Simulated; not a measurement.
# Mn2Au2Sb2, a composed functional: a self-consistent calculation at fixed positions

Program: an electronic-structure code (development build), plane waves with its own PAW datasets. The cell is strained, with displaced atoms. It was generated, and needn't be a real material.

## Input

Lengths are in Å, energies in eV and positions fractional. Keys for the starting density, mixing and convergence are left out.

```yaml
crystal:
  lattice:
    - [-3.269273, -0.052785, 3.279724]
    - [3.252954, -0.010665, 3.263405]
    - [0.042121, 6.487912, -0.06345]
  atoms:
    - { symbol: Mn, position: [0.993317, 0.968232, 0.530309], spin: 4.5 }
    - { symbol: Mn, position: [0.441769, 0.483278, 0.983796], spin: -4.5 }
    - { symbol: Au, position: [0.985332, 0.520171, 0.285275], spin: 0.0 }
    - { symbol: Au, position: [0.56958, 0.975799, 0.755015], spin: 0.0 }
    - { symbol: Sb, position: [0.973849, 0.967457, 0.98539], spin: 0.0 }
    - { symbol: Sb, position: [0.487605, 0.572724, 0.482242], spin: 0.0 }
kpoints:
  mp_grid: { grid: [2, 2, 2], shift: [0, 0, 0] }
magnetization:
  spin_polarized: true
scf:
  occupations: { method: fermi_dirac }
hamiltonian:
  pseudopotentials: { kind: paw }
  xc:
    exchange: pbe
    correlation: pbe
    exx: { coeff: 0.329, omega: 0.224 }
basis:
  ecutwfc: 420
```

## Result

The hybrid ran on the mesh above. Its free energy and density were then corrected to a 4×4×3 mesh, by adding the change that a PBE run showed between the two meshes.

- Free energy: -47082.6775 eV per cell, -7847.1129 eV per atom (its zero depends on the PAW datasets)
- Valence electrons: 98
- k-points at the start of the run: 8
- Spin: collinear
- Total spin moment of the cell: about -0.2 μB

Electrons near each atom are the smooth valence density's integral over a sphere (radii in Å: Mn 1.40, Au 1.40, Sb 1.40). The spheres may overlap, only waves up to 11 Å⁻¹ are summed, and the values aren't ionic charges. The spin moments are the program's own, from other spheres that don't overlap.

| Atom | Electrons | Spin moment, μB |
|---|---|---|
| Mn 1 | 13.96 | 4.35 |
| Mn 2 | 13.69 | -4.64 |
| Au 3 | 18.01 | 0.02 |
| Au 4 | 18.24 | 0.01 |
| Sb 5 | 13.27 | -0.02 |
| Sb 6 | 13.26 | 0.01 |

Long-wave Fourier components of the smooth valence density, as its integral over the cell times exp(-iG·r), in electrons:

| h k l | d, Å | Re | Im |
|---|---|---|---|
| 0 0 1 | 6.487 | -3.03 | 4.08 |
| 1 0 0 | 4.630 | 2.11 | 4.98 |
| 0 1 0 | 4.608 | 0.73 | 12.9 |
| 1 0 -1 | 3.810 | -0.11 | 20.8 |
| 0 1 -1 | 3.765 | 0.88 | -36.2 |
| 0 1 1 | 3.748 | 0.14 | 23.7 |
| 1 0 1 | 3.728 | -9.32 | -24.9 |
| 1 1 0 | 3.271 | 13.1 | 11.4 |
| 1 -1 0 | 3.261 | 16.0 | 9.74 |
| 0 0 2 | 3.243 | 15.2 | 8.13 |
| 1 1 -1 | 2.944 | 5.99 | 5.59 |
| 1 -1 -1 | 2.929 | 11.5 | -4.13 |
| 1 -1 1 | 2.898 | -4.93 | 4.50 |
| 1 1 1 | 2.898 | -2.86 | 11.2 |

This state isn't known to be the ground state.
